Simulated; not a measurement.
# MgCl2O2H4, LDA: a self-consistent calculation at fixed positions

Program: an electronic-structure code (development build), plane waves with its own PAW datasets. The cell is a slab in vacuum. It was generated, and needn't be a real material.

## Input

Lengths are in Å, energies in eV and positions fractional. Keys for the starting density, mixing and convergence are left out.

```yaml
crystal:
  lattice:
    - [3.634285, 0.0, 0.0]
    - [0.543507, -5.623866, 0.0]
    - [0.0, 0.0, 21.26168583]
  atoms:
    - { symbol: Mg, position: [0.166888, 0.831944, 0.60021985] }
    - { symbol: Cl, position: [0.458008, 0.2241, 0.40417167] }
    - { symbol: Cl, position: [0.677631, 0.657678, 0.53610799] }
    - { symbol: O, position: [0.028983, 0.737087, 0.40184132] }
    - { symbol: O, position: [0.133691, 0.130156, 0.53967016] }
    - { symbol: H, position: [0.88958, 0.722716, 0.44277827] }
    - { symbol: H, position: [0.161143, 0.593158, 0.39978015] }
    - { symbol: H, position: [0.25367, 0.157841, 0.4981757] }
    - { symbol: H, position: [0.962361, 0.280052, 0.54440873] }
kpoints:
  mp_grid: { grid: [5, 3, 1], shift: [0.5, 0.0, 0.0] }
magnetization:
  spin_polarized: false
scf:
  occupations: { method: fermi_dirac, width: 0.1195 }
  lower_state_search: "off"
hamiltonian:
  pseudopotentials: { kind: paw }
  xc: lda
efield:
  axis: 3
  dipole_correction: true
  amplitude: -0.064
basis:
  ecutwfc: 420
```

## Result

- Free energy: -5164.0294 eV per cell, -573.7810 eV per atom (its zero depends on the PAW datasets)
- Energy extrapolated to zero smearing: -5163.9233 eV per cell
- Valence electrons: 40
- k-points at the start of the run: 8
- Spin: not polarised

Electrons near each atom are the smooth valence density's integral over a sphere (radii in Å: Mg 1.40, Cl 1.28, O 0.95, H 0.66). The spheres may overlap, only waves up to 11 Å⁻¹ are summed, and the values aren't ionic charges.

| Atom | Electrons |
|---|---|
| Mg 1 | 8.88 |
| Cl 2 | 5.95 |
| Cl 3 | 6.19 |
| O 4 | 5.92 |
| O 5 | 5.93 |
| H 6 | 0.94 |
| H 7 | 1.23 |
| H 8 | 0.93 |
| H 9 | 0.94 |

Long-wave Fourier components of the smooth valence density, as its integral over the cell times exp(-iG·r), in electrons:

| h k l | d, Å | Re | Im |
|---|---|---|---|
| 0 0 1 | 21.262 | -34.7 | 0.68 |
| 0 0 2 | 10.631 | 21.0 | -1.86 |
| 0 0 3 | 7.087 | -4.71 | 3.82 |
| 0 1 0 | 5.624 | 4.97 | 7.97 |
| 0 1 1 | 5.437 | -7.82 | -3.55 |
| 0 1 -1 | 5.437 | -0.48 | -9.12 |
| 0 0 4 | 5.315 | -8.36 | -6.33 |
| 0 1 2 | 4.971 | 7.68 | -2.37 |
| 0 1 -2 | 4.971 | -3.56 | 6.65 |
| 0 1 3 | 4.405 | -4.69 | 7.49 |
| 0 1 -3 | 4.405 | 5.47 | -1.71 |
| 0 0 5 | 4.252 | 14.5 | 8.55 |
| 0 1 4 | 3.863 | 0.21 | -9.98 |
| 0 1 -4 | 3.863 | -4.71 | -3.54 |

This state isn't known to be the ground state.
